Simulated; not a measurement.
# Dy4Ge8Ni4, a composed functional: a self-consistent calculation at fixed positions

Program: an electronic-structure code (development build), plane waves with its own PAW datasets. The cell is strained, with displaced atoms. It was generated, and needn't be a real material.

## Input

Lengths are in Å, energies in eV and positions fractional. Keys for the starting density, mixing and convergence are left out.

```yaml
crystal:
  lattice:
    - [0.137781, 8.770935, -0.089602]
    - [4.10213, 0.064945, -0.02479]
    - [2.166661, 4.497515, -7.311869]
  atoms:
    - { symbol: Dy, position: [0.691365, 0.279896, 0.575851] }
    - { symbol: Dy, position: [0.310381, 0.746714, 0.403737] }
    - { symbol: Dy, position: [0.310954, 0.034207, 0.986386] }
    - { symbol: Dy, position: [0.68385, 0.058637, 0.030387] }
    - { symbol: Ge, position: [0.936855, 0.393589, 0.165197] }
    - { symbol: Ge, position: [0.085554, 0.58885, 0.816557] }
    - { symbol: Ge, position: [0.542595, 0.596036, 0.874017] }
    - { symbol: Ge, position: [0.407708, 0.400615, 0.164939] }
    - { symbol: Ge, position: [0.342163, 0.232733, 0.630353] }
    - { symbol: Ge, position: [0.015887, 0.208913, 0.617745] }
    - { symbol: Ge, position: [0.641431, 0.872407, 0.410899] }
    - { symbol: Ge, position: [0.950447, 0.792451, 0.404842] }
    - { symbol: Ni, position: [0.588411, 0.309515, 0.313696] }
    - { symbol: Ni, position: [0.094336, 0.323309, 0.308796] }
    - { symbol: Ni, position: [0.421179, 0.714829, 0.675269] }
    - { symbol: Ni, position: [0.882077, 0.6433, 0.718089] }
kpoints:
  mp_grid: { grid: [3, 5, 3], shift: [0.0, 0.0, 0.5] }
magnetization:
  spin_polarized: false
scf:
  occupations: { method: fermi_dirac }
  lower_state_search: "off"
hamiltonian:
  pseudopotentials: { kind: paw }
  xc: { exchange: { pbe: 0.57, slater: 0.43 }, correlation: pbe }
basis:
  ecutwfc: 420
```

## Result

- Free energy: -99070.9154 eV per cell, -6191.9322 eV per atom (its zero depends on the PAW datasets)
- Energy extrapolated to zero smearing: -99069.4358 eV per cell
- Valence electrons: 264
- k-points at the start of the run: 23
- Spin: not polarised

Electrons near each atom are the smooth valence density's integral over a sphere (radii in Å: Dy 1.40, Ge 1.40, Ni 1.38). The spheres may overlap, only waves up to 11 Å⁻¹ are summed, and the values aren't ionic charges.

| Atom | Electrons |
|---|---|
| Dy 1 | 18.28 |
| Dy 2 | 18.24 |
| Dy 3 | 18.08 |
| Dy 4 | 18.06 |
| Ge 5 | 12.95 |
| Ge 6 | 13.01 |
| Ge 7 | 13.60 |
| Ge 8 | 13.73 |
| Ge 9 | 13.44 |
| Ge 10 | 13.25 |
| Ge 11 | 14.11 |
| Ge 12 | 13.28 |
| Ni 13 | 18.36 |
| Ni 14 | 18.16 |
| Ni 15 | 18.45 |
| Ni 16 | 18.03 |

Long-wave Fourier components of the smooth valence density, as its integral over the cell times exp(-iG·r), in electrons:

| h k l | d, Å | Re | Im |
|---|---|---|---|
| 1 0 1 | 7.573 | -8.89 | -3.23 |
| 1 0 0 | 7.434 | -20.7 | -0.70 |
| 0 0 1 | 7.253 | -31.7 | -0.82 |
| 2 0 1 | 4.383 | -30.4 | 2.14 |
| 1 0 2 | 4.272 | -15.3 | 8.42 |
| 1 0 -1 | 4.197 | -8.82 | -6.09 |
| 0 1 1 | 3.958 | -24.0 | -12.7 |
| 0 1 0 | 3.933 | -21.2 | -13.6 |
| 2 0 2 | 3.787 | 1.12 | -4.12 |
| 1 1 1 | 3.760 | -0.48 | -3.40 |
| 2 0 0 | 3.717 | 19.4 | 5.83 |
| 1 -1 0 | 3.670 | -22.8 | 4.17 |
| 0 0 2 | 3.627 | -11.6 | -0.11 |
| 1 1 2 | 3.365 | 2.81 | 1.32 |

This state isn't known to be the ground state.
